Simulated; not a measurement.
# P6Ga2, Hartree-Fock: a self-consistent calculation at fixed positions

Program: an electronic-structure code (development build), plane waves with its own PAW datasets. The cell is a known structure type with other elements put in, then strained and with its atoms displaced. It was generated, and needn't be a real material.

## Input

Lengths are in Å, energies in eV and positions fractional. Keys for the starting density, mixing and convergence are left out.

```yaml
crystal:
  lattice:
    - [4.234523, 3.351946, 0.002678]
    - [4.237578, -3.355802, -0.001073]
    - [2.084494, -0.003636, -4.804511]
  atoms:
    - { symbol: P, position: [0.037927, 0.934002, 0.699394] }
    - { symbol: P, position: [0.00953, 0.940253, 0.296745] }
    - { symbol: Ga, position: [0.363543, 0.341788, 0.884148] }
    - { symbol: Ga, position: [0.695881, 0.639107, 0.085504] }
    - { symbol: P, position: [0.385301, 0.907972, 0.697579] }
    - { symbol: P, position: [0.100584, 0.602889, 0.34389] }
    - { symbol: P, position: [0.645373, 0.123324, 0.286976] }
    - { symbol: P, position: [0.886795, 0.42108, 0.653032] }
kpoints:
  mp_grid: { grid: [2, 2, 3], shift: [0, 0, 0] }
magnetization:
  spin_polarized: false
scf:
  occupations: { method: cold, width: 0.026 }
hamiltonian:
  pseudopotentials: { kind: paw }
  xc: hf
basis:
  ecutwfc: 420
```

## Result

The hybrid ran on the mesh above. Its free energy and density were then corrected to a 4×4×4 mesh, by adding the change that a PBE run showed between the two meshes.

- Free energy: -11932.0542 eV per cell, -1491.5068 eV per atom (its zero depends on the PAW datasets)
- Valence electrons: 56
- k-points at the start of the run: 8
- Spin: not polarised

Electrons near each atom are the smooth valence density's integral over a sphere (radii in Å: P 1.39, Ga 1.40). The spheres may overlap, only waves up to 11 Å⁻¹ are summed, and the values aren't ionic charges.

| Atom | Electrons |
|---|---|
| P 1 | 5.25 |
| P 2 | 5.89 |
| Ga 3 | 11.58 |
| Ga 4 | 11.69 |
| P 5 | 5.12 |
| P 6 | 5.93 |
| P 7 | 4.89 |
| P 8 | 5.12 |

Long-wave Fourier components of the smooth valence density, as its integral over the cell times exp(-iG·r), in electrons:

| h k l | d, Å | Re | Im |
|---|---|---|---|
| 0 1 0 | 5.079 | -7.29 | 1.81 |
| 1 0 0 | 5.077 | -3.50 | 1.71 |
| 0 0 1 | 4.805 | 9.95 | 1.46 |
| 0 1 1 | 4.059 | -0.95 | -0.87 |
| 1 0 1 | 4.053 | 0.63 | -0.57 |
| 1 1 0 | 3.886 | -4.94 | 2.35 |
| 1 1 1 | 3.866 | -8.30 | -0.72 |
| 1 -1 0 | 3.354 | 13.4 | -7.47 |
| 1 0 -1 | 3.111 | -19.3 | 5.31 |
| 0 1 -1 | 3.109 | -17.0 | -0.02 |
| 1 -1 -1 | 2.752 | 14.9 | -4.20 |
| 1 -1 1 | 2.749 | 15.1 | -1.30 |
| 1 2 1 | 2.578 | 14.4 | -0.03 |
| 2 1 1 | 2.576 | 14.0 | -3.02 |

This state isn't known to be the ground state.
